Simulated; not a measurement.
# Rb2NaCrF6, a composed functional: a self-consistent calculation at fixed positions

Program: an electronic-structure code (development build), plane waves with its own PAW datasets. The cell matches entry 1532266 of the Crystallography Open Database, at 0.986 times its volume per atom.

## Input

Lengths are in Å, energies in eV and positions fractional. Keys for the starting density, mixing and convergence are left out.

```yaml
crystal:
  lattice:
    - [0.0, 4.189595, 4.189595]
    - [4.189595, 0.0, 4.189595]
    - [4.189595, 4.189595, 0.0]
  atoms:
    - { symbol: Rb, position: [0.25, 0.25, 0.25] }
    - { symbol: Rb, position: [0.75, 0.75, 0.75] }
    - { symbol: Na, position: [0.5, 0.5, 0.5] }
    - { symbol: Cr, position: [0.0, 0.0, 0.0] }
    - { symbol: F, position: [0.77, 0.23, 0.23] }
    - { symbol: F, position: [0.23, 0.77, 0.23] }
    - { symbol: F, position: [0.23, 0.77, 0.77] }
    - { symbol: F, position: [0.77, 0.23, 0.77] }
    - { symbol: F, position: [0.23, 0.23, 0.77] }
    - { symbol: F, position: [0.77, 0.77, 0.23] }
kpoints:
  mp_grid: { grid: [2, 2, 2], shift: [0, 0, 0] }
magnetization:
  spin_polarized: false
scf:
  occupations: { method: cold, width: 0.084 }
hamiltonian:
  pseudopotentials: { kind: paw }
  xc:
    exchange: hjs_pbesol
    correlation: pbesol
    exx: { coeff: 0.312, omega: 0.261 }
basis:
  ecutwfc: 420
```

## Result

The hybrid ran on the mesh above. Its free energy and density were then corrected to a 4×4×4 mesh, by adding the change that a PBEsol run showed between the two meshes.

- Free energy: -16140.3185 eV per cell, -1614.0319 eV per atom (its zero depends on the PAW datasets)
- Valence electrons: 83
- k-points at the start of the run: 3
- Spin: not polarised

Electrons near each atom are the smooth valence density's integral over a sphere (radii in Å: Rb 1.40, Na 1.40, Cr 1.40, F 0.96). The spheres may overlap, only waves up to 11 Å⁻¹ are summed, and the values aren't ionic charges.

| Atom | Electrons |
|---|---|
| Rb 1 | 7.47 |
| Rb 2 | 7.47 |
| Na 3 | 8.46 |
| Cr 4 | 14.18 |
| F 5 | 6.76 |
| F 6 | 6.76 |
| F 7 | 6.76 |
| F 8 | 6.76 |
| F 9 | 6.76 |
| F 10 | 6.76 |

Long-wave Fourier components of the smooth valence density, as its integral over the cell times exp(-iG·r), in electrons:

| h k l | d, Å | Re | Im |
|---|---|---|---|
| 0 0 1 | 4.838 | 8.60 | 0.00 |
| 0 1 0 | 4.838 | 8.60 | 0.00 |
| 1 0 0 | 4.838 | 8.60 | 0.00 |
| 1 1 1 | 4.838 | 8.60 | 0.00 |
| 0 1 1 | 4.190 | 19.7 | 0.00 |
| 1 0 1 | 4.190 | 19.7 | 0.00 |
| 1 1 0 | 4.190 | 19.7 | 0.00 |
| 1 2 1 | 2.962 | 13.6 | 0.00 |
| 2 1 1 | 2.962 | 13.6 | 0.00 |
| 0 1 -1 | 2.962 | 13.6 | 0.00 |
| 1 0 -1 | 2.962 | 13.6 | 0.00 |
| 1 1 2 | 2.962 | 13.6 | 0.00 |
| 1 -1 0 | 2.962 | 13.6 | 0.00 |
| 0 1 2 | 2.526 | 0.79 | 0.00 |

This state isn't known to be the ground state.
